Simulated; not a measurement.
# K4La4O8, PBE: a self-consistent calculation at fixed positions

Program: an electronic-structure code (development build), plane waves with its own PAW datasets. The cell is strained, with displaced atoms. It was generated, and needn't be a real material.

## Input

Lengths are in Å, energies in eV and positions fractional. Keys for the starting density, mixing and convergence are left out.

```yaml
crystal:
  lattice:
    - [5.639373, 3.253781, -0.004371]
    - [-3.760067, 6.508401, -0.007906]
    - [1.879439, 1.076696, 6.358791]
  atoms:
    - { symbol: K, position: [0.942609, 0.011704, 0.01274] }
    - { symbol: K, position: [0.034017, 0.493078, 0.979755] }
    - { symbol: K, position: [0.463915, 0.26676, 0.013807] }
    - { symbol: K, position: [0.470117, 0.736534, 0.039784] }
    - { symbol: La, position: [0.966125, 0.228348, 0.520672] }
    - { symbol: La, position: [0.992514, 0.75712, 0.512849] }
    - { symbol: La, position: [0.483889, 0.99799, 0.505537] }
    - { symbol: La, position: [0.509385, 0.518841, 0.504486] }
    - { symbol: O, position: [0.305437, 0.265111, 0.695279] }
    - { symbol: O, position: [0.26266, 0.74761, 0.684095] }
    - { symbol: O, position: [0.734715, 0.998681, 0.726192] }
    - { symbol: O, position: [0.756056, 0.50308, 0.700704] }
    - { symbol: O, position: [0.255873, 0.016647, 0.272751] }
    - { symbol: O, position: [0.257678, 0.49817, 0.271739] }
    - { symbol: O, position: [0.762032, 0.271786, 0.288833] }
    - { symbol: O, position: [0.673548, 0.706537, 0.284326] }
kpoints:
  mp_grid: { grid: [3, 3, 3], shift: [0.0, 0.0, 0.5] }
magnetization:
  spin_polarized: false
scf:
  occupations: { method: fermi_dirac }
  lower_state_search: "off"
hamiltonian:
  pseudopotentials: { kind: paw }
  xc: pbe
basis:
  ecutwfc: 420
```

## Result

- Free energy: -35710.1493 eV per cell, -2231.8843 eV per atom (its zero depends on the PAW datasets)
- Energy extrapolated to zero smearing: -35710.1493 eV per cell
- Valence electrons: 128
- k-points at the start of the run: 14
- Spin: not polarised

Electrons near each atom are the smooth valence density's integral over a sphere (radii in Å: K 1.40, La 1.40, O 0.95). The spheres may overlap, only waves up to 11 Å⁻¹ are summed, and the values aren't ionic charges.

| Atom | Electrons |
|---|---|
| K 1 | 7.87 |
| K 2 | 7.88 |
| K 3 | 7.92 |
| K 4 | 7.95 |
| La 5 | 8.22 |
| La 6 | 8.18 |
| La 7 | 8.22 |
| La 8 | 8.50 |
| O 9 | 5.59 |
| O 10 | 5.63 |
| O 11 | 5.60 |
| O 12 | 5.60 |
| O 13 | 5.56 |
| O 14 | 5.55 |
| O 15 | 5.58 |
| O 16 | 5.67 |

Long-wave Fourier components of the smooth valence density, as the integral over the cell of the density times exp(-iG·r), in electrons:

| h k l | d, Å | Re | Im |
|---|---|---|---|
| 0 1 0 | 7.516 | -3.14 | -0.43 |
| 0 0 1 | 6.360 | -14.6 | -0.78 |
| 1 0 0 | 6.164 | -6.24 | -0.70 |
| 1 0 1 | 5.374 | -0.52 | 0.97 |
| 0 1 -1 | 4.860 | -1.58 | -3.02 |
| 0 1 1 | 4.850 | -0.31 | -1.15 |
| 1 1 0 | 4.767 | 3.55 | -1.30 |
| 1 -1 0 | 4.766 | 1.16 | 4.73 |
| 1 -1 1 | 4.375 | 3.81 | 3.24 |
| 1 1 1 | 4.368 | -9.66 | 3.35 |
| 1 0 -1 | 3.850 | 3.07 | -5.39 |
| 0 2 0 | 3.758 | 1.20 | -3.85 |
| 1 1 -1 | 3.429 | 5.11 | 7.61 |
| 1 -1 -1 | 3.425 | -0.75 | 7.11 |

This state isn't known to be the ground state.
